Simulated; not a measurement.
# Tl3Y3B3, PBE: a self-consistent calculation at fixed positions

Program: an electronic-structure code (development build), plane waves with its own PAW datasets. The cell is a known structure type with other elements put in, then strained and with its atoms displaced. It was generated, and needn't be a real material.

## Input

Lengths are in Å, energies in eV and positions fractional. Keys for the starting density, mixing and convergence are left out.

```yaml
crystal:
  lattice:
    - [3.630661, 6.254552, 0.009576]
    - [-3.570219, 6.219656, 0.008295]
    - [0.000785, 0.006322, 4.41638]
  atoms:
    - { symbol: Tl, position: [0.367288, 0.301619, 0.525558] }
    - { symbol: Tl, position: [0.688567, 0.64862, 0.503633] }
    - { symbol: "Y", position: [0.547096, 0.445945, 0.974691] }
    - { symbol: "Y", position: [0.363187, 0.013318, 0.992321] }
    - { symbol: "Y", position: [0.007647, 0.55326, 0.013218] }
    - { symbol: Tl, position: [0.986675, 0.000568, 0.026824] }
    - { symbol: B, position: [0.248273, 0.772227, 0.475083] }
    - { symbol: B, position: [0.743192, 0.021416, 0.540932] }
    - { symbol: B, position: [0.988208, 0.229423, 0.510162] }
kpoints:
  mp_grid: { grid: [3, 3, 4], shift: [0.0, 0.5, 0.5] }
magnetization:
  spin_polarized: false
scf:
  occupations: { method: fermi_dirac }
  lower_state_search: "off"
hamiltonian:
  pseudopotentials: { kind: paw }
  xc: pbe
basis:
  ecutwfc: 420
```

## Result

- Free energy: -46339.3880 eV per cell, -5148.8209 eV per atom (its zero depends on the PAW datasets)
- Energy extrapolated to zero smearing: -46339.3015 eV per cell
- Valence electrons: 81
- k-points at the start of the run: 18
- Spin: not polarised

Electrons near each atom are the smooth valence density's integral over a sphere (radii in Å: Tl 1.40, Y 1.40, B 1.15). The spheres may overlap, only waves up to 11 Å⁻¹ are summed, and the values aren't ionic charges.

| Atom | Electrons |
|---|---|
| Tl 1 | 11.57 |
| Tl 2 | 11.48 |
| Y 3 | 8.86 |
| Y 4 | 8.88 |
| Y 5 | 8.83 |
| Tl 6 | 11.41 |
| B 7 | 2.16 |
| B 8 | 2.19 |
| B 9 | 2.17 |

Long-wave Fourier components of the smooth valence density, as its integral over the cell times exp(-iG·r), in electrons:

| h k l | d, Å | Re | Im |
|---|---|---|---|
| 1 0 0 | 6.263 | -3.65 | -1.47 |
| 1 1 0 | 6.237 | -2.67 | -1.73 |
| 0 1 0 | 6.210 | -3.84 | -2.75 |
| 0 0 1 | 4.416 | 6.41 | 1.44 |
| 2 1 0 | 3.616 | 10.7 | 5.34 |
| 1 0 1 | 3.612 | 11.3 | -8.22 |
| 1 1 1 | 3.609 | 9.16 | -2.03 |
| 1 0 -1 | 3.606 | 11.0 | -0.37 |
| 0 1 1 | 3.601 | 10.0 | -0.90 |
| 1 -1 0 | 3.600 | 17.4 | -12.1 |
| 1 1 -1 | 3.599 | 10.9 | 0.04 |
| 0 1 -1 | 3.597 | 5.93 | 2.38 |
| 1 2 0 | 3.586 | 17.9 | -4.77 |
| 2 0 0 | 3.131 | 8.80 | 5.30 |

This state isn't known to be the ground state.
